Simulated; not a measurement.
# Re4O8, PBE: a self-consistent calculation at fixed positions

Program: an electronic-structure code (development build), plane waves with its own PAW datasets. The cell is disordered. It was generated, and needn't be a real material.

## Input

Lengths are in Å, energies in eV and positions fractional. Keys for the starting density, mixing and convergence are left out.

```yaml
crystal:
  lattice:
    - [5.159521, -0.295152, -1.390469]
    - [0.229828, 5.074334, 0.05737]
    - [0.266251, -1.224481, 5.219378]
  atoms:
    - { symbol: Re, position: [0.293476, 0.558107, 0.817649] }
    - { symbol: Re, position: [0.714217, 0.728129, 0.261475] }
    - { symbol: Re, position: [0.007025, 0.255428, 0.293984] }
    - { symbol: Re, position: [0.013922, 0.035692, 0.751114] }
    - { symbol: O, position: [0.397991, 0.512473, 0.407672] }
    - { symbol: O, position: [0.397942, 0.263907, 0.120586] }
    - { symbol: O, position: [0.602596, 0.177769, 0.533493] }
    - { symbol: O, position: [0.152611, 0.699868, 0.268569] }
    - { symbol: O, position: [0.567452, 0.999969, 0.968285] }
    - { symbol: O, position: [0.908139, 0.471667, 0.940377] }
    - { symbol: O, position: [0.53178, 0.867597, 0.629397] }
    - { symbol: O, position: [0.349055, 0.976827, 0.249594] }
kpoints:
  mp_grid: { grid: [4, 4, 4], shift: [0.5, 0.0, 0.0] }
magnetization:
  spin_polarized: false
scf:
  occupations: { method: fermi_dirac }
  lower_state_search: "off"
hamiltonian:
  pseudopotentials: { kind: paw }
  xc: pbe
basis:
  ecutwfc: 420
```

## Result

- Free energy: -47974.4141 eV per cell, -3997.8678 eV per atom (its zero depends on the PAW datasets)
- Energy extrapolated to zero smearing: -47974.2232 eV per cell
- Valence electrons: 108
- k-points at the start of the run: 32
- Spin: not polarised

Electrons near each atom are the smooth valence density's integral over a sphere (radii in Å: Re 1.40, O 0.95). The spheres may overlap, only waves up to 11 Å⁻¹ are summed, and the values aren't ionic charges.

| Atom | Electrons |
|---|---|
| Re 1 | 13.12 |
| Re 2 | 13.20 |
| Re 3 | 13.18 |
| Re 4 | 13.13 |
| O 5 | 5.48 |
| O 6 | 5.45 |
| O 7 | 5.34 |
| O 8 | 5.45 |
| O 9 | 5.41 |
| O 10 | 5.46 |
| O 11 | 5.41 |
| O 12 | 5.46 |

Long-wave Fourier components of the smooth valence density, as the integral over the cell of the density times exp(-iG·r), in electrons:

| h k l | d, Å | Re | Im |
|---|---|---|---|
| 1 0 0 | 5.243 | -0.41 | -7.08 |
| 0 0 1 | 5.137 | 0.91 | -9.64 |
| 0 1 0 | 4.953 | 2.28 | 0.56 |
| 1 0 -1 | 4.102 | -2.43 | -4.40 |
| 0 1 -1 | 4.041 | -3.96 | -4.45 |
| 1 -1 0 | 3.710 | 1.87 | 18.3 |
| 1 1 0 | 3.500 | -3.32 | -1.46 |
| 1 1 -1 | 3.386 | 2.61 | -14.6 |
| 1 0 1 | 3.350 | 6.70 | -1.22 |
| 0 1 1 | 3.226 | -3.14 | 3.95 |
| 1 -1 1 | 3.043 | -10.3 | -6.06 |
| 1 -1 -1 | 2.973 | 3.56 | -1.68 |
| 2 0 0 | 2.622 | 10.1 | 1.54 |
| 0 0 2 | 2.568 | -19.5 | 8.87 |

This state isn't known to be the ground state.
